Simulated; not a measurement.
# Br4Se4, r2SCAN: a self-consistent calculation at fixed positions

Program: an electronic-structure code (development build), plane waves with its own PAW datasets. The cell is a known structure type with other elements put in, at an estimated volume, with no exact symmetry. It was generated, and needn't be a real material.

## Input

Lengths are in Å, energies in eV and positions fractional. Keys for the starting density, mixing and convergence are left out.

```yaml
crystal:
  lattice:
    - [-14.00294545, 0.01746878, 0.01718811]
    - [0.00094391, -3.34471617, 2.64848292]
    - [-0.0074294, 3.34420876, 2.64783767]
  atoms:
    - { symbol: Br, position: [0.828229, 0.942782, 0.054696] }
    - { symbol: Br, position: [0.168451, 0.06183, 0.977518] }
    - { symbol: Br, position: [0.672262, 0.434583, 0.536786] }
    - { symbol: Br, position: [0.325416, 0.556801, 0.461808] }
    - { symbol: Se, position: [0.956801, 0.18029, 0.446006] }
    - { symbol: Se, position: [0.054989, 0.457965, 0.18999] }
    - { symbol: Se, position: [0.557313, 0.682356, 0.93975] }
    - { symbol: Se, position: [0.450746, 0.956101, 0.722217] }
kpoints:
  mp_grid: { grid: [2, 4, 4], shift: [0.0, 0.0, 0.0] }
magnetization:
  spin_polarized: false
scf:
  occupations: { method: fermi_dirac }
  lower_state_search: "off"
hamiltonian:
  pseudopotentials: { kind: paw }
  xc: r2scan
basis:
  ecutwfc: 500
```

## Result

- Free energy: -33084.5297 eV per cell, -4135.5662 eV per atom (its zero depends on the PAW datasets)
- Energy extrapolated to zero smearing: -33084.5293 eV per cell
- Valence electrons: 92
- k-points at the start of the run: 20
- Spin: not polarised

Electrons near each atom are the smooth valence density's integral over a sphere (radii in Å: Br 1.40, Se 1.40). The spheres may overlap, only waves up to 11 Å⁻¹ are summed, and the values aren't ionic charges.

| Atom | Electrons |
|---|---|
| Br 1 | 5.98 |
| Br 2 | 6.05 |
| Br 3 | 6.02 |
| Br 4 | 5.98 |
| Se 5 | 14.92 |
| Se 6 | 15.00 |
| Se 7 | 14.97 |
| Se 8 | 14.92 |

Long-wave Fourier components of the smooth valence density, as its integral over the cell times exp(-iG·r), in electrons:

| h k l | d, Å | Re | Im |
|---|---|---|---|
| 1 0 0 | 14.003 | 0.49 | -0.33 |
| 2 0 0 | 7.001 | 33.5 | -3.09 |
| 3 0 0 | 4.668 | 1.61 | -0.78 |
| 0 1 0 | 4.153 | 0.14 | -0.12 |
| 0 0 1 | 4.152 | 2.18 | 0.25 |
| 1 0 1 | 3.984 | -8.91 | -31.3 |
| 1 1 0 | 3.982 | -6.54 | -27.5 |
| 1 -1 0 | 3.981 | -4.67 | 28.0 |
| 1 0 -1 | 3.977 | -7.53 | 31.2 |
| 2 0 1 | 3.577 | -5.30 | -15.6 |
| 2 1 0 | 3.572 | 5.66 | 18.7 |
| 2 -1 0 | 3.571 | -2.98 | 20.2 |
| 2 0 -1 | 3.566 | 6.70 | -18.4 |
| 4 0 0 | 3.501 | 7.50 | -1.95 |

This state isn't known to be the ground state.
